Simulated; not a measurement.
# N6KCs2, PBE: a self-consistent calculation at fixed positions

Program: an electronic-structure code (development build), plane waves with its own PAW datasets. The cell is a crystal's, with a point defect. It was generated, and needn't be a real material.

## Input

Lengths are in Å, energies in eV and positions fractional. Keys for the starting density, mixing and convergence are left out.

```yaml
crystal:
  lattice:
    - [-0.091296, 4.627429, 4.623252]
    - [4.503203, -0.057962, 4.589918]
    - [4.463124, 4.554016, -0.017883]
  atoms:
    - { symbol: "N", position: [0.763165, 0.258004, 0.223731] }
    - { symbol: "N", position: [0.217109, 0.772943, 0.232296] }
    - { symbol: "N", position: [0.266963, 0.70753, 0.812343] }
    - { symbol: "N", position: [0.757787, 0.204093, 0.793032] }
    - { symbol: "N", position: [0.244787, 0.217751, 0.764969] }
    - { symbol: "N", position: [0.802378, 0.786978, 0.228551] }
    - { symbol: K, position: [0.530468, 0.477702, 0.474503] }
    - { symbol: Cs, position: [0.244159, 0.281624, 0.248091] }
    - { symbol: Cs, position: [0.769435, 0.775987, 0.693301] }
kpoints:
  mp_grid: { grid: [4, 4, 4], shift: [0.5, 0.0, 0.5] }
magnetization:
  spin_polarized: false
scf:
  occupations: { method: fermi_dirac, width: 0.0869 }
  lower_state_search: "off"
hamiltonian:
  pseudopotentials: { kind: paw }
  xc: pbe
basis:
  ecutwfc: 420
```

## Result

- Free energy: -15154.4092 eV per cell, -1683.8232 eV per atom (its zero depends on the PAW datasets)
- Energy extrapolated to zero smearing: -15154.2027 eV per cell
- Valence electrons: 57
- k-points at the start of the run: 32
- Spin: not polarised

Electrons near each atom are the smooth valence density's integral over a sphere (radii in Å: N 1.02, K 1.40, Cs 1.40). The spheres may overlap, only waves up to 11 Å⁻¹ are summed, and the values aren't ionic charges.

| Atom | Electrons |
|---|---|
| N 1 | 4.21 |
| N 2 | 4.14 |
| N 3 | 4.14 |
| N 4 | 4.14 |
| N 5 | 4.14 |
| N 6 | 4.13 |
| K 7 | 8.11 |
| Cs 8 | 6.71 |
| Cs 9 | 6.71 |

Long-wave Fourier components of the smooth valence density, as its integral over the cell times exp(-iG·r), in electrons:

| h k l | d, Å | Re | Im |
|---|---|---|---|
| 1 0 0 | 5.374 | -3.45 | 1.18 |
| 0 1 0 | 5.322 | -4.85 | -1.09 |
| 0 0 1 | 5.260 | -3.92 | -1.87 |
| 1 1 1 | 5.232 | -1.21 | -1.26 |
| 1 0 1 | 4.618 | 4.18 | -4.47 |
| 1 1 0 | 4.615 | 5.06 | 4.69 |
| 0 1 1 | 4.527 | 4.08 | 1.96 |
| 1 -1 0 | 3.280 | 5.75 | -0.40 |
| 2 1 1 | 3.270 | 6.54 | -1.59 |
| 0 1 -1 | 3.260 | 5.18 | -1.93 |
| 1 0 -1 | 3.250 | 5.24 | -1.28 |
| 1 2 1 | 3.214 | 5.73 | 1.70 |
| 1 1 2 | 3.188 | 5.47 | 2.88 |
| 2 0 1 | 2.807 | -7.45 | 1.03 |

This state isn't known to be the ground state.
